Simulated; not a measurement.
# SbNi2Li3O6, r2SCAN: a self-consistent calculation at fixed positions

Program: an electronic-structure code (development build), plane waves with its own PAW datasets. The cell is a slab in vacuum. It was generated, and needn't be a real material.

## Input

Lengths are in Å, energies in eV and positions fractional. Keys for the starting density, mixing and convergence are left out.

```yaml
crystal:
  lattice:
    - [5.19642, 0.0, 0.0]
    - [-1.719085, -7.78702, 0.0]
    - [0.0, 0.0, 14.243145]
  atoms:
    - { symbol: Sb, position: [0.176198, 0.777537, 0.090079] }
    - { symbol: Ni, position: [0.716651, 0.903724, 0.035398] }
    - { symbol: Ni, position: [0.616848, 0.687559, 0.155733] }
    - { symbol: Li, position: [0.153663, 0.145198, 0.184502] }
    - { symbol: Li, position: [0.176708, 0.412562, 0.02558] }
    - { symbol: Li, position: [0.693523, 0.273511, 0.098007] }
    - { symbol: O, position: [0.93722, 0.58264, 0.100001] }
    - { symbol: O, position: [0.429298, 0.010135, 0.090806] }
    - { symbol: O, position: [0.377466, 0.414664, 0.179426] }
    - { symbol: O, position: [0.851367, 0.884822, 0.162793] }
    - { symbol: O, position: [0.955133, 0.143151, 0.032868] }
    - { symbol: O, position: [0.508184, 0.706688, 0.047564] }
kpoints:
  mp_grid: { grid: [4, 3, 1], shift: [0.0, 0.5, 0.0] }
magnetization:
  spin_polarized: false
scf:
  occupations: { method: fermi_dirac }
  lower_state_search: "off"
hamiltonian:
  pseudopotentials: { kind: paw }
  xc: r2scan
basis:
  ecutwfc: 500
```

## Result

- Free energy: -22207.4628 eV per cell, -1850.6219 eV per atom (its zero depends on the PAW datasets)
- Energy extrapolated to zero smearing: -22207.3238 eV per cell
- Valence electrons: 96
- k-points at the start of the run: 7
- Spin: not polarised

Electrons near each atom are the smooth valence density's integral over a sphere (radii in Å: Sb 1.40, Ni 1.38, Li 1.40, O 0.95). The spheres may overlap, only waves up to 11 Å⁻¹ are summed, and the values aren't ionic charges.

| Atom | Electrons |
|---|---|
| Sb 1 | 13.71 |
| Ni 2 | 18.30 |
| Ni 3 | 18.63 |
| Li 4 | 2.45 |
| Li 5 | 2.45 |
| Li 6 | 2.55 |
| O 7 | 5.77 |
| O 8 | 5.59 |
| O 9 | 5.42 |
| O 10 | 5.66 |
| O 11 | 5.50 |
| O 12 | 5.94 |

Long-wave Fourier components of the smooth valence density, as the integral over the cell of the density times exp(-iG·r), in electrons:

| h k l | d, Å | Re | Im |
|---|---|---|---|
| 0 0 1 | 14.243 | 72.7 | -51.3 |
| 0 1 0 | 7.787 | 11.0 | 36.9 |
| 0 0 2 | 7.122 | 24.0 | -66.1 |
| 0 1 1 | 6.833 | 34.2 | 28.9 |
| 0 1 -1 | 6.833 | -7.96 | 27.2 |
| 0 1 2 | 5.255 | 45.4 | 5.29 |
| 0 1 -2 | 5.255 | -12.6 | 11.0 |
| 1 0 0 | 5.074 | -9.08 | 16.1 |
| 1 0 1 | 4.780 | 1.89 | 21.3 |
| 1 0 -1 | 4.780 | -10.8 | 5.42 |
| 0 0 3 | 4.748 | -10.7 | -44.1 |
| 1 -1 0 | 4.745 | 17.9 | 21.1 |
| 1 -1 1 | 4.502 | 13.2 | 3.79 |
| 1 -1 -1 | 4.502 | 2.08 | 33.2 |

This state isn't known to be the ground state. Spin polarisation was switched off, and a magnetic state may lie much lower.
